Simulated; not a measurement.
# O8V2In2, a composed functional: a self-consistent calculation at fixed positions

Program: an electronic-structure code (development build), plane waves with its own PAW datasets. The cell is a slab in vacuum. It was generated, and needn't be a real material.

## Input

Lengths are in Å, energies in eV and positions fractional. Keys for the starting density, mixing and convergence are left out.

```yaml
crystal:
  lattice:
    - [5.189139, 0.0, 0.0]
    - [-1.924655, -4.827938, 0.0]
    - [0.0, 0.0, 22.31639693]
  atoms:
    - { symbol: O, position: [0.253105, 0.753763, 0.40853612] }
    - { symbol: O, position: [0.757825, 0.258058, 0.55702536] }
    - { symbol: O, position: [0.750115, 0.25014, 0.38088586] }
    - { symbol: O, position: [0.245274, 0.74581, 0.53197376] }
    - { symbol: V, position: [0.372507, 0.639483, 0.46965487], spin: 2.0 }
    - { symbol: V, position: [0.630261, 0.360924, 0.61843704], spin: 2.0 }
    - { symbol: O, position: [0.742593, 0.783551, 0.46944195] }
    - { symbol: O, position: [0.269914, 0.225926, 0.61903281] }
    - { symbol: O, position: [0.780494, 0.734781, 0.61911414] }
    - { symbol: O, position: [0.215759, 0.259819, 0.46925879] }
    - { symbol: In, position: [0.000865, 0.002687, 0.39430301] }
    - { symbol: In, position: [0.995863, 0.995183, 0.54485663] }
kpoints:
  mp_grid: { grid: [4, 4, 1], shift: [0.5, 0.5, 0.0] }
magnetization:
  spin_polarized: true
scf:
  occupations: { method: gaussian, width: 0.0113 }
hamiltonian:
  pseudopotentials: { kind: paw }
  xc:
    exchange: { pbe: { weight: 1.0, kappa: 1.163, mu: 0.2371 } }
    correlation: { pbe: 1.0 }
efield:
  axis: 3
  dipole_correction: true
  amplitude: -0.057
basis:
  ecutwfc: 420
```

## Result

- Free energy: -21637.3058 eV per cell, -1803.1088 eV per atom (its zero depends on the PAW datasets)
- Energy extrapolated to zero smearing: -21637.3055 eV per cell
- Valence electrons: 100
- k-points at the start of the run: 8
- Spin: collinear
- Total spin moment of the cell: about 0.0 μB

Electrons near each atom are the smooth valence density's integral over a sphere (radii in Å: O 0.95, V 1.40, In 1.40). The spheres may overlap, only waves up to 11 Å⁻¹ are summed, and the values aren't ionic charges. The spin moments are the program's own, from other spheres that don't overlap.

| Atom | Electrons | Spin moment, μB |
|---|---|---|
| O 1 | 5.68 | 0.01 |
| O 2 | 5.69 | 0.03 |
| O 3 | 5.34 | 0.50 |
| O 4 | 5.68 | 0.00 |
| V 5 | 14.21 | 0.00 |
| V 6 | 13.60 | -0.32 |
| O 7 | 5.73 | 0.00 |
| O 8 | 5.64 | 0.03 |
| O 9 | 5.61 | 0.03 |
| O 10 | 5.70 | 0.00 |
| In 11 | 11.36 | -0.01 |
| In 12 | 11.49 | 0.00 |

Long-wave Fourier components of the smooth valence density, as its integral over the cell times exp(-iG·r), in electrons:

| h k l | d, Å | Re | Im |
|---|---|---|---|
| 0 0 1 | 22.316 | -85.8 | 3.74 |
| 0 0 2 | 11.158 | 50.5 | -4.65 |
| 0 0 3 | 7.439 | -11.1 | 1.93 |
| 0 0 4 | 5.579 | -15.4 | 2.67 |
| 0 1 0 | 4.828 | 7.41 | 0.08 |
| 1 0 0 | 4.820 | 7.20 | 0.40 |
| 0 1 1 | 4.719 | -0.18 | -9.45 |
| 0 1 -1 | 4.719 | -13.0 | 3.81 |
| 1 0 1 | 4.712 | -12.9 | -4.18 |
| 1 0 -1 | 4.712 | -0.10 | 8.65 |
| 0 0 5 | 4.463 | 21.2 | -6.12 |
| 0 1 2 | 4.431 | -6.49 | 17.8 |
| 0 1 -2 | 4.431 | 15.2 | 0.68 |
| 1 0 2 | 4.425 | 15.3 | -0.34 |

This state isn't known to be the ground state.
